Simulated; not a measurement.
# SiP, a composed functional: a self-consistent calculation at fixed positions

Program: an electronic-structure code (development build), plane waves with its own PAW datasets. The system is an isolated atom, molecule or cluster in a periodic box.

## Input

Lengths are in Å, energies in eV and positions fractional. Keys for the starting density, mixing and convergence are left out.

```yaml
crystal:
  lattice:
    - [10.20649, 0.0, 0.0]
    - [0.0, 11.686632, 0.0]
    - [0.0, 0.0, 11.806889]
  atoms:
    - { symbol: Si, position: [0.50241532, 0.570975086, 0.546457894], spin: 1.0 }
    - { symbol: P, position: [0.49758468, 0.429024914, 0.453542106] }
kpoints:
  mp_grid: { grid: [1, 1, 1], shift: [0.0, 0.0, 0.0] }
magnetization:
  spin_polarized: true
scf:
  occupations: { method: gaussian, width: 0.1406 }
hamiltonian:
  pseudopotentials: { kind: paw }
  xc: { exchange: r2scan, correlation: pbe }
basis:
  ecutwfc: 500
```

## Result

- Free energy: -1393.7679 eV per cell, -696.8839 eV per atom (its zero depends on the PAW datasets)
- Energy extrapolated to zero smearing: -1393.7679 eV per cell
- Valence electrons: 9
- k-points at the start of the run: 1
- Spin: collinear
- Total spin moment of the cell: about 1.0 μB

Electrons near each atom are the smooth valence density's integral over a sphere (radii in Å: Si 1.40, P 1.39). The spheres may overlap, only waves up to 11 Å⁻¹ are summed, and the values aren't ionic charges. The spin moments are the program's own, from other spheres that don't overlap.

| Atom | Electrons | Spin moment, μB |
|---|---|---|
| Si 1 | 3.18 | 0.06 |
| P 2 | 4.36 | 0.21 |

Long-wave Fourier components of the smooth valence density, as its integral over the cell times exp(-iG·r), in electrons:

| h k l | d, Å | Re | Im |
|---|---|---|---|
| 0 0 1 | 11.807 | -8.00 | -0.38 |
| 0 1 0 | 11.687 | -7.50 | -0.48 |
| 1 0 0 | 10.207 | -8.08 | -0.02 |
| 0 1 1 | 8.306 | 5.68 | 0.79 |
| 0 1 -1 | 8.306 | 7.69 | 0.09 |
| 1 0 1 | 7.721 | 7.15 | 0.37 |
| 1 0 -1 | 7.721 | 7.22 | -0.34 |
| 1 1 0 | 7.688 | 6.69 | 0.47 |
| 1 -1 0 | 7.688 | 6.78 | -0.44 |
| 1 1 1 | 6.442 | -5.03 | -0.76 |
| 1 1 -1 | 6.442 | -6.90 | -0.11 |
| 1 -1 1 | 6.442 | -6.93 | 0.08 |
| 1 -1 -1 | 6.442 | -5.17 | 0.73 |
| 0 0 2 | 5.903 | 5.60 | 0.61 |

This state isn't known to be the ground state.
